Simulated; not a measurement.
# Ga3Gd3In3, r2SCAN: a self-consistent calculation at fixed positions

Program: an electronic-structure code (development build), plane waves with its own PAW datasets. The cell is a known structure type with other elements put in, at an estimated volume. It was generated, and needn't be a real material.

## Input

Lengths are in Å, energies in eV and positions fractional. Keys for the starting density, mixing and convergence are left out.

```yaml
crystal:
  lattice:
    - [7.6367168, 0.0, 0.0]
    - [-3.8183584, 6.61359536, 0.0]
    - [0.0, 0.0, 3.94729031]
  atoms:
    - { symbol: Ga, position: [0.0, 0.0, 0.5] }
    - { symbol: Ga, position: [0.3333, 0.6667, 0.0] }
    - { symbol: Ga, position: [0.6667, 0.3333, 0.0] }
    - { symbol: Gd, position: [0.595, 0.0, 0.5] }
    - { symbol: Gd, position: [0.405, 0.405, 0.5] }
    - { symbol: Gd, position: [0.0, 0.595, 0.5] }
    - { symbol: In, position: [0.255, 0.0, 0.0] }
    - { symbol: In, position: [0.745, 0.745, 0.0] }
    - { symbol: In, position: [0.0, 0.255, 0.0] }
kpoints:
  mp_grid: { grid: [3, 3, 5], shift: [0.0, 0.0, 0.5] }
magnetization:
  spin_polarized: true
scf:
  occupations: { method: cold, width: 0.1376 }
hamiltonian:
  pseudopotentials: { kind: paw }
  xc: r2scan
basis:
  ecutwfc: 500
```

## Result

- Free energy: -56249.7552 eV per cell, -6249.9728 eV per atom (its zero depends on the PAW datasets)
- Energy extrapolated to zero smearing: -56249.7565 eV per cell
- Valence electrons: 132
- k-points at the start of the run: 12
- Spin: collinear
- Total spin moment of the cell: about 22.8 μB

Electrons near each atom are the smooth valence density's integral over a sphere (radii in Å: Ga 1.40, Gd 1.40, In 1.40). The spheres may overlap, only waves up to 11 Å⁻¹ are summed, and the values aren't ionic charges. The spin moments are the program's own, from other spheres that don't overlap.

| Atom | Electrons | Spin moment, μB |
|---|---|---|
| Ga 1 | 12.20 | 0.00 |
| Ga 2 | 12.15 | 0.01 |
| Ga 3 | 12.15 | 0.01 |
| Gd 4 | 15.74 | 7.23 |
| Gd 5 | 15.74 | 7.23 |
| Gd 6 | 15.74 | 7.23 |
| In 7 | 11.58 | 0.00 |
| In 8 | 11.59 | 0.00 |
| In 9 | 11.58 | 0.00 |

Long-wave Fourier components of the smooth valence density, as its integral over the cell times exp(-iG·r), in electrons:

| h k l | d, Å | Re | Im |
|---|---|---|---|
| 0 1 0 | 6.614 | 0.39 | 0.00 |
| 1 0 0 | 6.614 | 0.39 | 0.00 |
| 1 -1 0 | 6.614 | 0.38 | 0.00 |
| 0 0 1 | 3.947 | 0.17 | 0.00 |
| 1 1 0 | 3.818 | 5.28 | 6.78 |
| 1 -2 0 | 3.818 | 5.28 | 6.78 |
| 2 -1 0 | 3.818 | 5.28 | -6.78 |
| 0 1 1 | 3.389 | -4.06 | 0.00 |
| 0 1 -1 | 3.389 | -4.06 | 0.00 |
| 1 0 1 | 3.389 | -4.06 | 0.00 |
| 1 0 -1 | 3.389 | -4.06 | 0.00 |
| 1 -1 1 | 3.389 | -4.07 | 0.00 |
| 1 -1 -1 | 3.389 | -4.07 | 0.00 |
| 0 2 0 | 3.307 | 11.2 | 0.00 |

This state isn't known to be the ground state.
